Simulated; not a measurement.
# Ti2Li2S4, r2SCAN +U: a self-consistent calculation at fixed positions

Program: an electronic-structure code (development build), plane waves with its own PAW datasets. The cell is a known structure type with other elements put in, at an estimated volume. It was generated, and needn't be a real material.

## Input

Lengths are in Å, energies in eV and positions fractional. Keys for the starting density, mixing and convergence are left out.

```yaml
crystal:
  lattice:
    - [0.86926054, -5.01602642, 2.89292527]
    - [7.44289337, -3.26692328, 0.0]
    - [6.57363283, -1.74910314, 2.89292527]
  atoms:
    - { symbol: Ti, position: [0.0, 0.0, 0.0] }
    - { symbol: Ti, position: [0.5, 0.5, 0.5] }
    - { symbol: Li, position: [0.0, 0.0, 0.5] }
    - { symbol: Li, position: [0.5, 0.5, 0.0] }
    - { symbol: S, position: [0.472, 0.0, 0.792] }
    - { symbol: S, position: [0.972, 0.5, 0.292] }
    - { symbol: S, position: [0.028, 0.5, 0.708] }
    - { symbol: S, position: [0.528, 0.0, 0.208] }
kpoints:
  mp_grid: { grid: [4, 5, 6], shift: [0.5, 0.5, 0.5] }
magnetization:
  spin_polarized: true
scf:
  occupations: { method: fermi_dirac, width: 0.0337 }
hamiltonian:
  pseudopotentials: { kind: paw }
  xc: r2scan
  hubbard:
    projectors: all-electron-ortho-atomic
    sites: [{ species: Ti, l: d, u_eff: 5.59 }]
basis:
  ecutwfc: 500
```

## Result

- Free energy: -9045.9377 eV per cell, -1130.7422 eV per atom (its zero depends on the PAW datasets)
- Energy extrapolated to zero smearing: -9045.9377 eV per cell
- Valence electrons: 54
- k-points at the start of the run: 60 (the crystal's symmetry wasn't imposed)
- Spin: collinear
- Total spin moment of the cell: about 2.0 μB

Electrons near each atom are the smooth valence density's integral over a sphere (radii in Å: Ti 1.40, Li 1.40, S 1.32). The spheres may overlap, only waves up to 11 Å⁻¹ are summed, and the values aren't ionic charges. The spin moments are the program's own, from other spheres that don't overlap.

| Atom | Electrons | Spin moment, μB |
|---|---|---|
| Ti 1 | 11.34 | 0.81 |
| Ti 2 | 11.34 | 0.81 |
| Li 3 | 2.57 | 0.00 |
| Li 4 | 2.57 | 0.00 |
| S 5 | 5.71 | -0.01 |
| S 6 | 5.71 | -0.01 |
| S 7 | 5.71 | -0.01 |
| S 8 | 5.71 | -0.01 |

Long-wave Fourier components of the smooth valence density, as the integral over the cell of the density times exp(-iG·r), in electrons:

| h k l | d, Å | Re | Im |
|---|---|---|---|
| 0 1 1 | 6.277 | 21.0 | 0.00 |
| 0 2 2 | 3.139 | 8.62 | 0.00 |
| 0 0 1 | 2.976 | -0.08 | 0.00 |
| 0 2 1 | 2.976 | 0.08 | 0.00 |
| 1 2 1 | 2.893 | 9.58 | 0.00 |
| 1 0 1 | 2.893 | 9.58 | 0.00 |
| 2 1 1 | 2.893 | 9.53 | 0.00 |
| 1 1 0 | 2.796 | 7.75 | 0.00 |
| 1 -1 0 | 2.796 | 7.75 | 0.00 |
| 2 2 2 | 2.796 | 7.68 | 0.00 |
| 1 3 2 | 2.486 | 22.5 | 0.00 |
| 1 1 2 | 2.486 | 22.5 | 0.00 |
| 2 0 0 | 2.486 | 22.4 | 0.00 |
| 1 0 -1 | 2.312 | 5.69 | 0.00 |

This state isn't known to be the ground state.
